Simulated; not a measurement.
# O12B4Sc4, r2SCAN: a self-consistent calculation at fixed positions

Program: an electronic-structure code (development build), plane waves with its own PAW datasets. The cell is strained, with displaced atoms. It was generated, and needn't be a real material.

## Input

Lengths are in Å, energies in eV and positions fractional. Keys for the starting density, mixing and convergence are left out.

```yaml
crystal:
  lattice:
    - [7.150984, 4.123681, 0.005341]
    - [-2.384647, 4.125389, 0.001476]
    - [-2.382084, 1.378436, 5.09818]
  atoms:
    - { symbol: O, position: [0.481131, 0.271012, 0.737251] }
    - { symbol: O, position: [0.982544, 0.76741, 0.746856] }
    - { symbol: O, position: [0.126319, 0.341884, 0.74559] }
    - { symbol: O, position: [0.619437, 0.856047, 0.74691] }
    - { symbol: O, position: [0.260208, 0.765365, 0.752897] }
    - { symbol: O, position: [0.768804, 0.281877, 0.740049] }
    - { symbol: O, position: [0.023277, 0.23946, 0.244454] }
    - { symbol: O, position: [0.518817, 0.727526, 0.245234] }
    - { symbol: O, position: [0.380122, 0.16102, 0.256415] }
    - { symbol: O, position: [0.873049, 0.670626, 0.24126] }
    - { symbol: O, position: [0.231234, 0.726136, 0.257299] }
    - { symbol: O, position: [0.72853, 0.230333, 0.256673] }
    - { symbol: B, position: [0.132499, 0.628644, 0.755481] }
    - { symbol: B, position: [0.628542, 0.124194, 0.751441] }
    - { symbol: B, position: [0.379376, 0.878349, 0.239528] }
    - { symbol: B, position: [0.867664, 0.36752, 0.252898] }
    - { symbol: Sc, position: [0.998688, 0.0106, 0.001029] }
    - { symbol: Sc, position: [0.501859, 0.501199, 0.004215] }
    - { symbol: Sc, position: [0.243813, 0.246496, 0.497788] }
    - { symbol: Sc, position: [0.747681, 0.757458, 0.499116] }
kpoints:
  mp_grid: { grid: [3, 4, 4], shift: [0.5, 0.0, 0.0] }
magnetization:
  spin_polarized: false
scf:
  occupations: { method: fermi_dirac, width: 0.0413 }
  lower_state_search: "off"
hamiltonian:
  pseudopotentials: { kind: paw }
  xc: r2scan
basis:
  ecutwfc: 500
```

## Result

- Free energy: -16044.7982 eV per cell, -802.2399 eV per atom (its zero depends on the PAW datasets)
- Energy extrapolated to zero smearing: -16044.7982 eV per cell
- Valence electrons: 128
- k-points at the start of the run: 26
- Spin: not polarised

Electrons near each atom are the smooth valence density's integral over a sphere (radii in Å: O 0.95, B 1.15, Sc 1.40). The spheres may overlap, only waves up to 11 Å⁻¹ are summed, and the values aren't ionic charges.

| Atom | Electrons |
|---|---|
| O 1 | 5.94 |
| O 2 | 5.93 |
| O 3 | 5.94 |
| O 4 | 6.02 |
| O 5 | 6.08 |
| O 6 | 5.95 |
| O 7 | 5.91 |
| O 8 | 5.99 |
| O 9 | 5.93 |
| O 10 | 5.91 |
| O 11 | 5.90 |
| O 12 | 6.01 |
| B 13 | 5.93 |
| B 14 | 5.75 |
| B 15 | 5.22 |
| B 16 | 5.14 |
| Sc 17 | 9.77 |
| Sc 18 | 9.76 |
| Sc 19 | 9.86 |
| Sc 20 | 9.80 |

Long-wave Fourier components of the smooth valence density, as the integral over the cell of the density times exp(-iG·r), in electrons:

| h k l | d, Å | Re | Im |
|---|---|---|---|
| 1 0 0 | 7.972 | -0.06 | -0.02 |
| 0 0 1 | 5.098 | -0.96 | -0.35 |
| 1 0 -1 | 4.912 | 0.08 | -0.63 |
| 0 1 1 | 4.318 | -0.47 | 0.95 |
| 0 1 0 | 4.316 | 0.09 | -0.57 |
| 2 0 0 | 3.986 | 0.14 | -1.97 |
| 1 -1 -1 | 3.986 | -0.04 | 1.90 |
| 1 1 0 | 3.982 | -0.20 | 0.47 |
| 1 0 1 | 3.864 | 0.66 | 0.67 |
| 1 -1 0 | 3.633 | 11.2 | 0.82 |
| 1 1 1 | 3.632 | 11.5 | -1.02 |
| 2 0 -1 | 3.630 | 12.3 | 1.10 |
| 2 -1 -1 | 3.105 | -0.65 | 0.79 |
| 2 1 0 | 3.102 | -0.15 | -0.46 |

This state isn't known to be the ground state.
